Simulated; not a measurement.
# O8TaCs3, a composed functional: a self-consistent calculation at fixed positions

Program: an electronic-structure code (development build), plane waves with its own PAW datasets. The cell is a known structure type with other elements put in, at an estimated volume. It was generated, and needn't be a real material.

## Input

Lengths are in Å, energies in eV and positions fractional. Keys for the starting density, mixing and convergence are left out.

```yaml
crystal:
  lattice:
    - [-3.55697, 3.55697, 4.065828]
    - [3.55697, -3.55697, 4.065828]
    - [3.55697, 3.55697, -4.065828]
  atoms:
    - { symbol: O, position: [0.339, 0.339, 0.272] }
    - { symbol: O, position: [0.661, 0.933, 0.0] }
    - { symbol: O, position: [0.067, 0.067, 0.728] }
    - { symbol: O, position: [0.933, 0.661, 0.0] }
    - { symbol: Ta, position: [0.0, 0.0, 0.0] }
    - { symbol: Cs, position: [0.5, 0.5, 0.0] }
    - { symbol: O, position: [0.272, 0.272, 0.428] }
    - { symbol: O, position: [0.728, 0.156, 0.0] }
    - { symbol: O, position: [0.844, 0.844, 0.572] }
    - { symbol: O, position: [0.156, 0.728, 0.0] }
    - { symbol: Cs, position: [0.75, 0.25, 0.5] }
    - { symbol: Cs, position: [0.25, 0.75, 0.5] }
kpoints:
  mp_grid: { grid: [4, 4, 4], shift: [0.5, 0.5, 0.5] }
magnetization:
  spin_polarized: false
scf:
  occupations: { method: gaussian, width: 0.0216 }
  lower_state_search: "off"
hamiltonian:
  pseudopotentials: { kind: paw }
  xc:
    exchange: { pbe: { weight: 1.0, kappa: 1.058, mu: 0.2018 } }
    correlation: { pbe: { weight: 1.0, beta: 0.0881 } }
basis:
  ecutwfc: 420
```

## Result

- Free energy: -31369.5238 eV per cell, -2614.1270 eV per atom (its zero depends on the PAW datasets)
- Energy extrapolated to zero smearing: -31369.5238 eV per cell
- Valence electrons: 88
- k-points at the start of the run: 11
- Spin: not polarised

Electrons near each atom are the smooth valence density's integral over a sphere (radii in Å: O 0.95, Ta 1.40, Cs 1.40). The spheres may overlap, only waves up to 11 Å⁻¹ are summed, and the values aren't ionic charges.

| Atom | Electrons |
|---|---|
| O 1 | 5.76 |
| O 2 | 5.76 |
| O 3 | 5.76 |
| O 4 | 5.76 |
| Ta 5 | 11.18 |
| Cs 6 | 6.76 |
| O 7 | 5.73 |
| O 8 | 5.73 |
| O 9 | 5.73 |
| O 10 | 5.73 |
| Cs 11 | 6.78 |
| Cs 12 | 6.78 |

Long-wave Fourier components of the smooth valence density, as its integral over the cell times exp(-iG·r), in electrons:

| h k l | d, Å | Re | Im |
|---|---|---|---|
| 0 1 0 | 5.354 | 12.5 | 0.00 |
| 0 1 -1 | 5.354 | 12.5 | 0.00 |
| 1 0 0 | 5.354 | 12.5 | 0.00 |
| 1 0 -1 | 5.354 | 12.5 | 0.00 |
| 0 0 1 | 5.030 | 14.1 | 0.00 |
| 1 -1 0 | 5.030 | 14.1 | 0.00 |
| 1 1 -1 | 4.066 | 1.85 | 0.00 |
| 1 -1 1 | 3.557 | -0.16 | 0.00 |
| 1 -1 -1 | 3.557 | -0.16 | 0.00 |
| 0 2 -1 | 3.162 | 10.8 | -17.0 |
| 1 1 0 | 3.162 | 10.8 | 17.0 |
| 1 1 -2 | 3.162 | 10.8 | 17.0 |
| 2 0 -1 | 3.162 | 10.8 | -17.0 |
| 0 1 1 | 2.963 | -0.26 | 15.0 |

This state isn't known to be the ground state.
